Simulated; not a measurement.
# K2SnCl6, PBEsol: a self-consistent calculation at fixed positions

Program: an electronic-structure code (development build), plane waves with its own PAW datasets. The cell is a slab in vacuum. It was generated, and needn't be a real material.

## Input

Lengths are in Å, energies in eV and positions fractional. Keys for the starting density, mixing and convergence are left out.

```yaml
crystal:
  lattice:
    - [7.158816, 0.0, 0.0]
    - [-3.74312, -6.09737, 0.0]
    - [0.0, 0.0, 17.14652549]
  atoms:
    - { symbol: K, position: [0.505295, 0.524805, 0.58535942] }
    - { symbol: K, position: [0.825545, 0.163917, 0.41044537] }
    - { symbol: Sn, position: [0.140871, 0.833888, 0.49743559] }
    - { symbol: Cl, position: [0.320787, 0.161579, 0.41197629] }
    - { symbol: Cl, position: [0.498597, 0.016426, 0.58234175] }
    - { symbol: Cl, position: [0.011557, 0.544707, 0.58955463] }
    - { symbol: Cl, position: [0.849391, 0.679027, 0.41142416] }
    - { symbol: Cl, position: [0.017111, 0.033974, 0.58874249] }
    - { symbol: Cl, position: [0.32162, 0.667578, 0.417335] }
kpoints:
  mp_grid: { grid: [3, 3, 1], shift: [0.5, 0.5, 0.0] }
magnetization:
  spin_polarized: false
scf:
  occupations: { method: fermi_dirac }
hamiltonian:
  pseudopotentials: { kind: paw }
  xc: pbesol
basis:
  ecutwfc: 420
```

## Result

- Free energy: -15358.9546 eV per cell, -1706.5505 eV per atom (its zero depends on the PAW datasets)
- Energy extrapolated to zero smearing: -15358.9546 eV per cell
- Valence electrons: 74
- k-points at the start of the run: 5
- Spin: not polarised

Electrons near each atom are the smooth valence density's integral over a sphere (radii in Å: K 1.40, Sn 1.40, Cl 1.28). The spheres may overlap, only waves up to 11 Å⁻¹ are summed, and the values aren't ionic charges.

| Atom | Electrons |
|---|---|
| K 1 | 7.77 |
| K 2 | 7.77 |
| Sn 3 | 12.26 |
| Cl 4 | 6.18 |
| Cl 5 | 6.15 |
| Cl 6 | 6.21 |
| Cl 7 | 6.24 |
| Cl 8 | 6.16 |
| Cl 9 | 6.17 |

Long-wave Fourier components of the smooth valence density, as its integral over the cell times exp(-iG·r), in electrons:

| h k l | d, Å | Re | Im |
|---|---|---|---|
| 0 0 1 | 17.146 | -63.9 | -0.33 |
| 0 0 2 | 8.573 | 38.2 | 0.51 |
| 1 -1 0 | 6.246 | -3.94 | -10.6 |
| 1 0 0 | 6.101 | 7.63 | -9.52 |
| 0 1 0 | 6.097 | 6.24 | 10.3 |
| 1 -1 1 | 5.868 | 4.32 | 11.7 |
| 1 -1 -1 | 5.868 | 3.54 | 8.93 |
| 1 0 1 | 5.748 | -6.38 | 7.89 |
| 1 0 -1 | 5.748 | -7.89 | 10.8 |
| 0 1 1 | 5.745 | -6.90 | -11.7 |
| 0 1 -1 | 5.745 | -5.13 | -8.57 |
| 0 0 3 | 5.715 | -8.25 | -0.49 |
| 1 -1 2 | 5.048 | -4.61 | -12.1 |
| 1 -1 -2 | 5.048 | -3.20 | -7.27 |

This state isn't known to be the ground state.
